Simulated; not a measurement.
# O5Li5Bi, a composed functional: a self-consistent calculation at fixed positions

Program: an electronic-structure code (development build), plane waves with its own PAW datasets. The cell is strained, with displaced atoms. It was generated, and needn't be a real material.

## Input

Lengths are in Å, energies in eV and positions fractional. Keys for the starting density, mixing and convergence are left out.

```yaml
crystal:
  lattice:
    - [0.018606, 4.042243, 0.031144]
    - [4.85657, -1.998774, -0.024297]
    - [1.945746, -0.033158, -5.486877]
  atoms:
    - { symbol: O, position: [0.539634, 0.001823, 0.935606] }
    - { symbol: O, position: [0.805089, 0.627129, 0.340076] }
    - { symbol: Li, position: [0.313836, 0.556964, 0.358921] }
    - { symbol: Bi, position: [0.022898, 0.03192, 0.96514] }
    - { symbol: Li, position: [0.728079, 0.441443, 0.638707] }
    - { symbol: O, position: [0.16519, 0.338274, 0.697155] }
    - { symbol: Li, position: [0.034779, 0.016032, 0.435897] }
    - { symbol: Li, position: [0.676605, 0.306193, 0.199898] }
    - { symbol: O, position: [0.91452, 0.690054, 0.817913] }
    - { symbol: O, position: [0.178601, 0.266663, 0.164392] }
    - { symbol: Li, position: [0.299228, 0.524459, 0.892305] }
kpoints:
  mp_grid: { grid: [5, 4, 4], shift: [0.5, 0.5, 0.5] }
magnetization:
  spin_polarized: false
scf:
  occupations: { method: fermi_dirac }
  lower_state_search: "off"
hamiltonian:
  pseudopotentials: { kind: paw }
  xc: { exchange: r2scan, correlation: pbesol }
basis:
  ecutwfc: 500
```

## Result

- Free energy: -16305.5915 eV per cell, -1482.3265 eV per atom (its zero depends on the PAW datasets)
- Energy extrapolated to zero smearing: -16305.5915 eV per cell
- Valence electrons: 60
- k-points at the start of the run: 40
- Spin: not polarised

Electrons near each atom are the smooth valence density's integral over a sphere (radii in Å: O 0.95, Li 1.40, Bi 1.40). The spheres may overlap, only waves up to 11 Å⁻¹ are summed, and the values aren't ionic charges.

| Atom | Electrons |
|---|---|
| O 1 | 5.85 |
| O 2 | 5.73 |
| Li 3 | 3.60 |
| Bi 4 | 14.03 |
| Li 5 | 4.53 |
| O 6 | 6.03 |
| Li 7 | 3.95 |
| Li 8 | 3.28 |
| O 9 | 5.70 |
| O 10 | 5.98 |
| Li 11 | 5.26 |

Long-wave Fourier components of the smooth valence density, as the integral over the cell of the density times exp(-iG·r), in electrons:

| h k l | d, Å | Re | Im |
|---|---|---|---|
| 0 0 1 | 5.483 | 14.4 | 3.99 |
| 0 1 0 | 4.583 | 1.38 | -5.14 |
| 0 1 1 | 4.298 | 13.3 | -1.46 |
| 1 0 0 | 3.717 | 14.8 | -2.07 |
| 1 -1 0 | 3.679 | 14.9 | -0.46 |
| 1 -1 -1 | 3.290 | 4.16 | 5.43 |
| 1 0 1 | 3.268 | 4.44 | -0.13 |
| 0 1 -1 | 3.048 | 14.3 | -4.36 |
| 1 0 -1 | 2.916 | 1.21 | -5.43 |
| 1 -1 1 | 2.864 | 0.68 | 0.62 |
| 0 1 2 | 2.804 | 1.91 | 4.84 |
| 0 0 2 | 2.741 | -1.36 | 8.63 |
| 1 1 1 | 2.495 | -3.12 | -0.64 |
| 1 -2 -1 | 2.482 | 0.09 | 6.47 |

This state isn't known to be the ground state.
